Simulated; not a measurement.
# Dy6NbN, a composed functional: a self-consistent calculation at fixed positions

Program: an electronic-structure code (development build), plane waves with its own PAW datasets. The cell is a stack of two films. It was generated, and needn't be a real material.

## Input

Lengths are in Å, energies in eV and positions fractional. Keys for the starting density, mixing and convergence are left out.

```yaml
crystal:
  lattice:
    - [3.427462, -0.014263, 0.015345]
    - [1.409289, 3.081301, 0.002302]
    - [0.098468, -0.02882, 21.883709]
  atoms:
    - { symbol: Dy, position: [0.775195, 0.173824, 0.071027] }
    - { symbol: Dy, position: [0.309233, 0.686862, 0.21903] }
    - { symbol: Dy, position: [0.868204, 0.157902, 0.349078] }
    - { symbol: Dy, position: [0.283873, 0.713195, 0.490968] }
    - { symbol: Dy, position: [0.821577, 0.150655, 0.639303] }
    - { symbol: Dy, position: [0.329892, 0.696395, 0.77654] }
    - { symbol: Nb, position: [0.435277, 0.042164, 0.898272] }
    - { symbol: "N", position: [0.085657, 0.74138, 0.955222] }
kpoints:
  mp_grid: { grid: [6, 6, 1], shift: [0.0, 0.0, 0.5] }
magnetization:
  spin_polarized: false
scf:
  occupations: { method: fermi_dirac }
hamiltonian:
  pseudopotentials: { kind: paw }
  xc: { exchange: r2scan, correlation: pbe }
basis:
  ecutwfc: 500
```

## Result

- Free energy: -68617.0412 eV per cell, -8577.1301 eV per atom (its zero depends on the PAW datasets)
- Energy extrapolated to zero smearing: -68616.1290 eV per cell
- Valence electrons: 138
- k-points at the start of the run: 20
- Spin: not polarised

Electrons near each atom are the smooth valence density's integral over a sphere (radii in Å: Dy 1.40, Nb 1.40, N 1.02). The spheres may overlap, only waves up to 11 Å⁻¹ are summed, and the values aren't ionic charges.

| Atom | Electrons |
|---|---|
| Dy 1 | 17.75 |
| Dy 2 | 17.81 |
| Dy 3 | 17.83 |
| Dy 4 | 17.79 |
| Dy 5 | 17.79 |
| Dy 6 | 17.84 |
| Nb 7 | 10.93 |
| N 8 | 4.61 |

Long-wave Fourier components of the smooth valence density, as its integral over the cell times exp(-iG·r), in electrons:

| h k l | d, Å | Re | Im |
|---|---|---|---|
| 0 0 1 | 21.883 | -3.94 | -1.41 |
| 0 0 2 | 10.941 | -6.67 | -0.03 |
| 0 0 3 | 7.294 | -0.07 | -3.53 |
| 0 0 4 | 5.471 | 2.15 | -5.81 |
| 0 0 5 | 4.377 | -3.98 | -10.4 |
| 0 0 6 | 3.647 | -0.09 | 0.42 |
| 0 0 7 | 3.126 | -77.0 | -17.2 |
| 1 0 0 | 3.123 | -0.69 | -6.66 |
| 1 0 1 | 3.095 | -3.09 | -5.11 |
| 1 0 -1 | 3.087 | -13.2 | 10.9 |
| 0 1 0 | 3.087 | 14.7 | 5.59 |
| 0 1 -1 | 3.058 | 7.95 | -5.77 |
| 0 1 1 | 3.056 | -2.30 | -1.28 |
| 1 0 2 | 3.010 | 21.7 | 5.86 |

This state isn't known to be the ground state.
